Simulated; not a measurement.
# SrNiLa2O5, PBE +U: a self-consistent calculation at fixed positions

Program: an electronic-structure code (development build), plane waves with its own PAW datasets. The cell is a known structure type with other elements put in, at an estimated volume. It was generated, and needn't be a real material.

## Input

Lengths are in Å, energies in eV and positions fractional. Keys for the starting density, mixing and convergence are left out.

```yaml
crystal:
  lattice:
    - [0.0, 5.774133, 0.0]
    - [3.768069, 0.0, 0.0]
    - [1.884035, 2.887066, -5.668985]
  atoms:
    - { symbol: Sr, position: [0.0, 0.0, 0.0] }
    - { symbol: Ni, position: [0.5, 0.5, 0.0] }
    - { symbol: La, position: [0.7025, 0.2025, 0.595] }
    - { symbol: La, position: [0.2975, 0.7975, 0.405] }
    - { symbol: O, position: [0.111, 0.3512, 0.2976] }
    - { symbol: O, position: [0.5914, 0.3512, 0.2976] }
    - { symbol: O, position: [0.889, 0.6488, 0.7024] }
    - { symbol: O, position: [0.4086, 0.6488, 0.7024] }
    - { symbol: O, position: [0.5, 0.0, 0.0] }
kpoints:
  mp_grid: { grid: [4, 5, 3], shift: [0.0, 0.5, 0.0] }
magnetization:
  spin_polarized: false
scf:
  occupations: { method: fermi_dirac }
  lower_state_search: "off"
hamiltonian:
  pseudopotentials: { kind: paw }
  xc: pbe
  hubbard:
    projectors: all-electron-ortho-atomic
    sites: [{ species: La, l: d, u_eff: 5.15 }]
basis:
  ecutwfc: 420
```

## Result

- Free energy: -24722.9360 eV per cell, -2746.9929 eV per atom (its zero depends on the PAW datasets)
- Energy extrapolated to zero smearing: -24722.8694 eV per cell
- Valence electrons: 80
- k-points at the start of the run: 31
- Spin: not polarised

Electrons near each atom are the smooth valence density's integral over a sphere (radii in Å: Sr 1.40, Ni 1.38, La 1.40, O 0.95). The spheres may overlap, only waves up to 11 Å⁻¹ are summed, and the values aren't ionic charges.

| Atom | Electrons |
|---|---|
| Sr 1 | 7.96 |
| Ni 2 | 18.14 |
| La 3 | 8.54 |
| La 4 | 8.54 |
| O 5 | 5.74 |
| O 6 | 5.74 |
| O 7 | 5.74 |
| O 8 | 5.74 |
| O 9 | 5.83 |

Eigenvalues of the Hubbard occupation matrices (for one spin):

- La 3 5d: 0.13 0.14 0.19 0.19 0.20
- La 4 5d: 0.13 0.14 0.19 0.19 0.20

Long-wave Fourier components of the smooth valence density, as its integral over the cell times exp(-iG·r), in electrons:

| h k l | d, Å | Re | Im |
|---|---|---|---|
| 0 0 1 | 5.669 | 9.82 | 0.00 |
| 1 0 0 | 5.145 | -19.7 | 0.00 |
| 1 0 1 | 5.145 | -19.7 | 0.00 |
| 0 1 0 | 3.576 | -12.9 | 0.00 |
| 0 1 1 | 3.576 | -12.9 | 0.00 |
| 1 0 -1 | 3.162 | -5.50 | 0.00 |
| 1 0 2 | 3.162 | -5.50 | 0.00 |
| 1 1 1 | 3.156 | 6.09 | 0.00 |
| 1 -1 0 | 3.156 | 6.09 | 0.00 |
| 2 0 1 | 2.887 | 12.0 | 0.00 |
| 0 0 2 | 2.834 | 10.1 | 0.00 |
| 1 1 0 | 2.757 | 18.5 | 0.00 |
| 1 1 2 | 2.757 | 18.5 | 0.00 |
| 1 -1 1 | 2.757 | 18.5 | 0.00 |

This state isn't known to be the ground state.
